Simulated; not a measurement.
# AgCrGe2, r2SCAN: a self-consistent calculation at fixed positions

Program: an electronic-structure code (development build), plane waves with its own PAW datasets. The cell is a known structure type with other elements put in, then strained and with its atoms displaced. It was generated, and needn't be a real material.

## Input

Lengths are in Å, energies in eV and positions fractional. Keys for the starting density, mixing and convergence are left out.

```yaml
crystal:
  lattice:
    - [1.673726, 2.893692, -0.000502]
    - [-1.664061, 2.888113, 0.004614]
    - [-1.676999, 0.965351, 6.338828]
  atoms:
    - { symbol: Ag, position: [0.158907, 0.707356, 0.449402] }
    - { symbol: Cr, position: [0.967198, 0.991262, 0.00074] }
    - { symbol: Ge, position: [0.291466, 0.476076, 0.807297] }
    - { symbol: Ge, position: [0.705009, 0.560462, 0.201281] }
kpoints:
  mp_grid: { grid: [6, 6, 3], shift: [0.0, 0.5, 0.0] }
magnetization:
  spin_polarized: false
scf:
  occupations: { method: fermi_dirac, width: 0.1468 }
  lower_state_search: "off"
hamiltonian:
  pseudopotentials: { kind: paw }
  xc: r2scan
basis:
  ecutwfc: 500
```

## Result

- Free energy: -19588.7923 eV per cell, -4897.1981 eV per atom (its zero depends on the PAW datasets)
- Energy extrapolated to zero smearing: -19588.6947 eV per cell
- Valence electrons: 61
- k-points at the start of the run: 54
- Spin: not polarised

Electrons near each atom are the smooth valence density's integral over a sphere (radii in Å: Ag 1.40, Cr 1.40, Ge 1.40). The spheres may overlap, only waves up to 11 Å⁻¹ are summed, and the values aren't ionic charges.

| Atom | Electrons |
|---|---|
| Ag 1 | 18.41 |
| Cr 2 | 14.26 |
| Ge 3 | 13.63 |
| Ge 4 | 13.64 |

Long-wave Fourier components of the smooth valence density, as its integral over the cell times exp(-iG·r), in electrons:

| h k l | d, Å | Re | Im |
|---|---|---|---|
| 0 0 1 | 6.336 | 4.66 | -5.61 |
| 0 0 2 | 3.168 | 4.62 | 8.49 |
| 1 0 0 | 2.861 | 10.5 | -8.37 |
| 1 1 0 | 2.857 | 17.1 | 11.5 |
| 0 1 1 | 2.855 | 14.6 | -9.45 |
| 1 0 -1 | 2.771 | -12.6 | 12.7 |
| 1 1 1 | 2.767 | -13.4 | -6.24 |
| 0 1 0 | 2.759 | -11.9 | 13.9 |
| 0 1 2 | 2.471 | 15.2 | 4.32 |
| 1 0 1 | 2.470 | 13.7 | 8.13 |
| 1 1 -1 | 2.468 | 14.7 | -4.41 |
| 1 0 -2 | 2.305 | 0.54 | -8.65 |
| 1 1 2 | 2.303 | -1.73 | 13.4 |
| 0 1 -1 | 2.295 | -2.05 | -8.58 |

This state isn't known to be the ground state.
